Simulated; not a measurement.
# BaAlSiH, a composed functional: a self-consistent calculation at fixed positions

Program: an electronic-structure code (development build), plane waves with its own PAW datasets. The cell is a known structure type with other elements put in, then strained and with its atoms displaced. It was generated, and needn't be a real material.

## Input

Lengths are in Å, energies in eV and positions fractional. Keys for the starting density, mixing and convergence are left out.

```yaml
crystal:
  lattice:
    - [2.220369, 3.62468, 0.043882]
    - [-2.023778, 3.511178, -0.023482]
    - [0.080872, 0.014139, 5.124411]
  atoms:
    - { symbol: Ba, position: [0.996663, 0.008795, 0.994818] }
    - { symbol: Al, position: [0.664657, 0.659101, 0.545241] }
    - { symbol: Si, position: [0.342772, 0.311168, 0.45494] }
    - { symbol: H, position: [0.664933, 0.66061, 0.862026] }
kpoints:
  mp_grid: { grid: [5, 5, 4], shift: [0.5, 0.5, 0.5] }
magnetization:
  spin_polarized: false
scf:
  occupations: { method: fermi_dirac }
  lower_state_search: "off"
hamiltonian:
  pseudopotentials: { kind: paw }
  xc:
    exchange: { pbe: { weight: 1.0, kappa: 1.247, mu: 0.1442 } }
    correlation: pbesol
basis:
  ecutwfc: 420
```

## Result

- Free energy: -7060.1267 eV per cell, -1765.0317 eV per atom (its zero depends on the PAW datasets)
- Energy extrapolated to zero smearing: -7060.1261 eV per cell
- Valence electrons: 18
- k-points at the start of the run: 50
- Spin: not polarised

Electrons near each atom are the smooth valence density's integral over a sphere (radii in Å: Ba 1.40, Al 1.40, Si 1.40, H 0.66). The spheres may overlap, only waves up to 11 Å⁻¹ are summed, and the values aren't ionic charges.

| Atom | Electrons |
|---|---|
| Ba 1 | 7.44 |
| Al 2 | 2.41 |
| Si 3 | 3.42 |
| H 4 | 0.72 |

Long-wave Fourier components of the smooth valence density, as its integral over the cell times exp(-iG·r), in electrons:

| h k l | d, Å | Re | Im |
|---|---|---|---|
| 0 0 1 | 5.122 | 2.94 | 0.64 |
| 1 0 0 | 3.732 | 2.79 | 0.12 |
| 1 1 0 | 3.564 | 2.76 | -0.27 |
| 0 1 0 | 3.559 | 2.94 | -0.40 |
| 1 0 1 | 3.061 | 3.28 | 0.92 |
| 1 0 -1 | 2.974 | 4.84 | 1.03 |
| 0 1 -1 | 2.957 | 4.57 | 0.96 |
| 1 1 1 | 2.932 | 4.69 | -1.01 |
| 1 1 -1 | 2.920 | 2.89 | -0.90 |
| 0 1 1 | 2.890 | 2.65 | 0.59 |
| 0 0 2 | 2.561 | 2.89 | 1.03 |
| 1 0 2 | 2.142 | 0.91 | -0.38 |
| 2 1 0 | 2.122 | 1.82 | 0.01 |
| 1 -1 0 | 2.119 | 1.77 | 0.07 |

This state isn't known to be the ground state.
